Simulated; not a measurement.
# O9P3KRh, a composed functional: a self-consistent calculation at fixed positions

Program: an electronic-structure code (development build), plane waves with its own PAW datasets. The cell is a crystal's, with a point defect. It was generated, and needn't be a real material.

## Input

Lengths are in Å, energies in eV and positions fractional. Keys for the starting density, mixing and convergence are left out.

```yaml
crystal:
  lattice:
    - [5.159512, 2.968148, 2.133542]
    - [-5.119442, 2.884467, 2.151437]
    - [-0.052435, -5.901032, 2.203172]
  atoms:
    - { symbol: O, position: [0.636945, 0.894433, 0.937663] }
    - { symbol: O, position: [0.95167, 0.649923, 0.900318] }
    - { symbol: O, position: [0.90589, 0.942029, 0.639734] }
    - { symbol: P, position: [0.498416, 0.048781, 0.905358] }
    - { symbol: P, position: [0.892013, 0.464746, 0.027705] }
    - { symbol: P, position: [0.036576, 0.897718, 0.489663] }
    - { symbol: O, position: [0.279256, 0.885499, 0.649675] }
    - { symbol: O, position: [0.618474, 0.285163, 0.877316] }
    - { symbol: O, position: [0.856858, 0.626557, 0.256483] }
    - { symbol: K, position: [0.483894, 0.496356, 0.498837] }
    - { symbol: O, position: [0.36251, 0.090639, 0.065535] }
    - { symbol: O, position: [0.075537, 0.37485, 0.106519] }
    - { symbol: O, position: [0.082316, 0.08664, 0.387865] }
    - { symbol: Rh, position: [0.010283, 0.031134, 0.013021] }
kpoints:
  mp_grid: { grid: [4, 4, 4], shift: [0.0, 0.0, 0.5] }
magnetization:
  spin_polarized: false
scf:
  occupations: { method: methfessel_paxton, width: 0.0153 }
  lower_state_search: "off"
hamiltonian:
  pseudopotentials: { kind: paw }
  xc:
    exchange: { pbe: { weight: 1.0, kappa: 0.664, mu: 0.2649 } }
    correlation: lyp
basis:
  ecutwfc: 420
```

## Result

- Free energy: -15399.6595 eV per cell, -1099.9757 eV per atom (its zero depends on the PAW datasets)
- Energy extrapolated to zero smearing: -15399.6594 eV per cell
- Valence electrons: 95
- k-points at the start of the run: 32
- Spin: not polarised

Electrons near each atom are the smooth valence density's integral over a sphere (radii in Å: O 0.95, P 1.39, K 1.40, Rh 1.40). The spheres may overlap, only waves up to 11 Å⁻¹ are summed, and the values aren't ionic charges.

| Atom | Electrons |
|---|---|
| O 1 | 5.91 |
| O 2 | 5.80 |
| O 3 | 5.99 |
| P 4 | 10.41 |
| P 5 | 9.89 |
| P 6 | 10.04 |
| O 7 | 6.22 |
| O 8 | 6.26 |
| O 9 | 6.07 |
| K 10 | 7.87 |
| O 11 | 5.91 |
| O 12 | 6.03 |
| O 13 | 5.93 |
| Rh 14 | 16.69 |

Long-wave Fourier components of the smooth valence density, as its integral over the cell times exp(-iG·r), in electrons:

| h k l | d, Å | Re | Im |
|---|---|---|---|
| 0 0 1 | 5.263 | 21.5 | 2.92 |
| 1 0 0 | 5.226 | 20.4 | 1.65 |
| 0 1 0 | 5.216 | 20.3 | -0.36 |
| 1 0 -1 | 5.143 | 14.0 | 17.3 |
| 1 -1 0 | 5.139 | 17.5 | -14.4 |
| 0 1 -1 | 5.071 | 16.3 | -18.3 |
| 1 -1 -1 | 3.700 | -10.6 | 6.06 |
| 1 -1 1 | 3.654 | -6.89 | -7.40 |
| 1 1 -1 | 3.625 | -7.60 | -8.71 |
| 0 1 1 | 3.060 | 2.87 | -0.68 |
| 1 0 1 | 3.049 | 4.78 | -1.96 |
| 1 1 0 | 3.031 | 3.87 | -3.46 |
| 1 0 -2 | 2.999 | 13.7 | 1.71 |
| 2 -1 0 | 2.986 | 14.6 | 2.10 |

This state isn't known to be the ground state.
